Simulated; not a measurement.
# SmB6, r2SCAN: a self-consistent calculation at fixed positions

Program: an electronic-structure code (development build), plane waves with its own PAW datasets. The cell matches entry 2104765 of the Crystallography Open Database, at 1.032 times its volume per atom.

## Input

Lengths are in Å, energies in eV and positions fractional. Keys for the starting density, mixing and convergence are left out.

```yaml
crystal:
  lattice:
    - [4.17759468, 0.0, 0.0]
    - [0.0, 4.17759468, 0.0]
    - [0.0, 0.0, 4.17759468]
  atoms:
    - { symbol: Sm, position: [0.5, 0.5, 0.5] }
    - { symbol: B, position: [0.0, 0.0, 0.29823] }
    - { symbol: B, position: [0.0, 0.0, 0.70177] }
    - { symbol: B, position: [0.29823, 0.0, 0.0] }
    - { symbol: B, position: [0.70177, 0.0, 0.0] }
    - { symbol: B, position: [0.0, 0.29823, 0.0] }
    - { symbol: B, position: [0.0, 0.70177, 0.0] }
kpoints:
  mp_grid: { grid: [4, 4, 4], shift: [0.5, 0.5, 0.5] }
magnetization:
  spin_polarized: false
scf:
  occupations: { method: fermi_dirac, width: 0.1048 }
  lower_state_search: standard
hamiltonian:
  pseudopotentials: { kind: paw }
  xc: r2scan
basis:
  ecutwfc: 500
```

## Result

- Free energy: -9196.5040 eV per cell, -1313.7863 eV per atom (its zero depends on the PAW datasets)
- Energy extrapolated to zero smearing: -9196.4366 eV per cell
- Valence electrons: 34
- k-points at the start of the run: 32 (the crystal's symmetry wasn't imposed)
- Spin: not polarised

Electrons near each atom are the smooth valence density's integral over a sphere (radii in Å: Sm 1.40, B 1.15). The spheres may overlap, only waves up to 11 Å⁻¹ are summed, and the values aren't ionic charges.

| Atom | Electrons |
|---|---|
| Sm 1 | 13.62 |
| B 2 | 3.55 |
| B 3 | 3.55 |
| B 4 | 3.55 |
| B 5 | 3.55 |
| B 6 | 3.55 |
| B 7 | 3.55 |

Long-wave Fourier components of the smooth valence density, as its integral over the cell times exp(-iG·r), in electrons:

| h k l | d, Å | Re | Im |
|---|---|---|---|
| 0 0 1 | 4.178 | -4.19 | 0.00 |
| 0 1 0 | 4.178 | -4.19 | 0.00 |
| 1 0 0 | 4.178 | -4.19 | 0.00 |
| 0 1 1 | 2.954 | 9.64 | 0.00 |
| 0 1 -1 | 2.954 | 9.64 | 0.00 |
| 1 0 1 | 2.954 | 9.64 | 0.00 |
| 1 0 -1 | 2.954 | 9.64 | 0.00 |
| 1 1 0 | 2.954 | 9.64 | 0.00 |
| 1 -1 0 | 2.954 | 9.64 | 0.00 |
| 1 1 1 | 2.412 | -8.62 | 0.00 |
| 1 1 -1 | 2.412 | -8.62 | 0.00 |
| 1 -1 1 | 2.412 | -8.62 | 0.00 |
| 1 -1 -1 | 2.412 | -8.62 | 0.00 |
| 0 0 2 | 2.089 | 7.00 | 0.00 |

This state isn't known to be the ground state.
